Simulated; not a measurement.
# Rh6F17, PBE: a self-consistent calculation at fixed positions

Program: an electronic-structure code (development build), plane waves with its own PAW datasets. The cell is a crystal's, with a point defect. It was generated, and needn't be a real material. It carries a charge of -2 e.

## Input

Lengths are in Å, energies in eV and positions fractional. Keys for the starting density, mixing and convergence are left out.

```yaml
crystal:
  lattice:
    - [7.65646, 4.38758, 0.03501]
    - [-2.501186, 4.299302, 0.030396]
    - [0.003219, 0.050838, 6.914605]
  atoms:
    - { symbol: Rh, position: [0.024705, 0.003459, 0.988652] }
    - { symbol: Rh, position: [0.509292, 0.527838, 0.013309] }
    - { symbol: Rh, position: [0.177691, 0.543338, 0.635424] }
    - { symbol: Rh, position: [0.669547, 0.983908, 0.677062] }
    - { symbol: Rh, position: [0.335714, 0.997481, 0.334033] }
    - { symbol: Rh, position: [0.834644, 0.534913, 0.327845] }
    - { symbol: F, position: [0.3264, 0.30996, 0.494283] }
    - { symbol: F, position: [0.847746, 0.880728, 0.522352] }
    - { symbol: F, position: [0.152877, 0.8216, 0.490913] }
    - { symbol: F, position: [0.666116, 0.343384, 0.497733] }
    - { symbol: F, position: [0.012244, 0.339999, 0.497328] }
    - { symbol: F, position: [0.517751, 0.805584, 0.465767] }
    - { symbol: F, position: [0.076904, 0.783474, 0.164273] }
    - { symbol: F, position: [0.088022, 0.258634, 0.168059] }
    - { symbol: F, position: [0.57113, 0.75201, 0.13711] }
    - { symbol: F, position: [0.334367, 0.496579, 0.154772] }
    - { symbol: F, position: [0.824177, 0.994715, 0.171998] }
    - { symbol: F, position: [0.399724, 0.73421, 0.819576] }
    - { symbol: F, position: [0.945904, 0.241492, 0.839287] }
    - { symbol: F, position: [0.151121, 0.007529, 0.827572] }
    - { symbol: F, position: [0.677175, 0.508394, 0.840969] }
    - { symbol: F, position: [0.433483, 0.237982, 0.816474] }
    - { symbol: F, position: [0.884335, 0.733472, 0.82168] }
kpoints:
  mp_grid: { grid: [2, 4, 3], shift: [0.0, 0.0, 0.5] }
magnetization:
  spin_polarized: false
scf:
  occupations: { method: fermi_dirac }
  lower_state_search: "off"
hamiltonian:
  pseudopotentials: { kind: paw }
  xc: pbe
total_charge: -2
basis:
  ecutwfc: 420
```

## Result

- Free energy: -52111.8286 eV per cell, -2265.7317 eV per atom (its zero depends on the PAW datasets)
- Energy extrapolated to zero smearing: -52111.4534 eV per cell
- Valence electrons: 223
- k-points at the start of the run: 14
- Spin: not polarised

Electrons near each atom are the smooth valence density's integral over a sphere (radii in Å: Rh 1.40, F 0.96). The spheres may overlap, only waves up to 11 Å⁻¹ are summed, and the values aren't ionic charges.

| Atom | Electrons |
|---|---|
| Rh 1 | 19.11 |
| Rh 2 | 18.45 |
| Rh 3 | 16.64 |
| Rh 4 | 15.82 |
| Rh 5 | 16.06 |
| Rh 6 | 15.73 |
| F 7 | 6.74 |
| F 8 | 6.66 |
| F 9 | 6.85 |
| F 10 | 6.64 |
| F 11 | 6.66 |
| F 12 | 6.65 |
| F 13 | 6.88 |
| F 14 | 6.72 |
| F 15 | 7.18 |
| F 16 | 6.76 |
| F 17 | 6.66 |
| F 18 | 6.67 |
| F 19 | 6.86 |
| F 20 | 7.07 |
| F 21 | 6.71 |
| F 22 | 6.67 |
| F 23 | 6.64 |

Long-wave Fourier components of the smooth valence density, as the integral over the cell of the density times exp(-iG·r), in electrons:

| h k l | d, Å | Re | Im |
|---|---|---|---|
| 1 0 0 | 8.824 | 6.35 | -4.65 |
| 0 0 1 | 6.914 | -4.54 | 4.40 |
| 1 0 1 | 5.464 | -5.06 | -1.54 |
| 1 0 -1 | 5.421 | 5.38 | 3.78 |
| 0 1 0 | 4.973 | 1.81 | 16.2 |
| 2 0 0 | 4.412 | 8.43 | -1.45 |
| 1 -1 0 | 4.345 | 21.0 | 5.11 |
| 1 1 0 | 4.321 | 9.10 | -8.00 |
| 0 1 1 | 4.061 | 5.11 | 4.72 |
| 0 1 -1 | 4.014 | -2.65 | -0.79 |
| 2 0 1 | 3.733 | 61.9 | -1.29 |
| 2 0 -1 | 3.706 | 18.7 | -1.48 |
| 1 -1 -1 | 3.690 | 57.0 | 4.84 |
| 1 1 1 | 3.688 | 15.2 | -7.05 |

This state isn't known to be the ground state.
